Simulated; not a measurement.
# Zn3CdP4Yb2, a composed functional: a self-consistent calculation at fixed positions

Program: an electronic-structure code (development build), plane waves with its own PAW datasets. The cell is a crystal's, with a point defect. It was generated, and needn't be a real material.

## Input

Lengths are in Å, energies in eV and positions fractional. Keys for the starting density, mixing and convergence are left out.

```yaml
crystal:
  lattice:
    - [5.940448, 3.42954, 0.047083]
    - [-2.137202, 3.701564, 0.08022]
    - [1.873931, 3.704384, 6.848393]
  atoms:
    - { symbol: Zn, position: [0.374562, 0.65525, 0.630575] }
    - { symbol: Zn, position: [0.855186, 0.234713, 0.643874] }
    - { symbol: Cd, position: [0.152229, 0.855145, 0.368803] }
    - { symbol: Zn, position: [0.67519, 0.290373, 0.371491] }
    - { symbol: P, position: [0.039401, 0.438464, 0.237454] }
    - { symbol: P, position: [0.516874, 0.949647, 0.221563] }
    - { symbol: P, position: [0.430173, 0.147022, 0.767097] }
    - { symbol: P, position: [0.958449, 0.681664, 0.725486] }
    - { symbol: Yb, position: [0.003264, 0.981018, 0.976823] }
    - { symbol: Yb, position: [0.517406, 0.570833, 0.020797] }
kpoints:
  mp_grid: { grid: [3, 5, 3], shift: [0.0, 0.5, 0.5] }
magnetization:
  spin_polarized: false
scf:
  occupations: { method: fermi_dirac, width: 0.019 }
  lower_state_search: standard
hamiltonian:
  pseudopotentials: { kind: paw }
  xc: { exchange: r2scan, correlation: pbe }
basis:
  ecutwfc: 500
```

## Result

- Free energy: -48893.1581 eV per cell, -4889.3158 eV per atom (its zero depends on the PAW datasets)
- Energy extrapolated to zero smearing: -48893.1581 eV per cell
- Valence electrons: 124
- k-points at the start of the run: 23
- Spin: not polarised

Electrons near each atom are the smooth valence density's integral over a sphere (radii in Å: Zn 1.40, Cd 1.40, P 1.39, Yb 1.40). The spheres may overlap, only waves up to 11 Å⁻¹ are summed, and the values aren't ionic charges.

| Atom | Electrons |
|---|---|
| Zn 1 | 11.22 |
| Zn 2 | 11.26 |
| Cd 3 | 19.11 |
| Zn 4 | 11.20 |
| P 5 | 4.72 |
| P 6 | 4.89 |
| P 7 | 4.66 |
| P 8 | 4.79 |
| Yb 9 | 22.11 |
| Yb 10 | 22.15 |

Long-wave Fourier components of the smooth valence density, as its integral over the cell times exp(-iG·r), in electrons:

| h k l | d, Å | Re | Im |
|---|---|---|---|
| 0 0 1 | 6.781 | 9.94 | -4.37 |
| 1 0 1 | 6.154 | -8.25 | 6.55 |
| 1 0 0 | 6.087 | 4.68 | -3.45 |
| 0 1 1 | 4.120 | 4.93 | 5.24 |
| 0 1 0 | 4.030 | 5.13 | 12.1 |
| 1 0 2 | 3.798 | 4.17 | 16.7 |
| 1 0 -1 | 3.751 | 0.69 | 2.47 |
| 1 -1 0 | 3.627 | 9.95 | -4.19 |
| 1 1 1 | 3.625 | 5.61 | -7.63 |
| 2 0 1 | 3.429 | 9.71 | 3.12 |
| 0 0 2 | 3.390 | 20.6 | 4.85 |
| 1 1 2 | 3.251 | 23.9 | 1.30 |
| 1 -1 -1 | 3.232 | 62.4 | 2.39 |
| 0 1 2 | 3.166 | -0.87 | 29.4 |

This state isn't known to be the ground state.
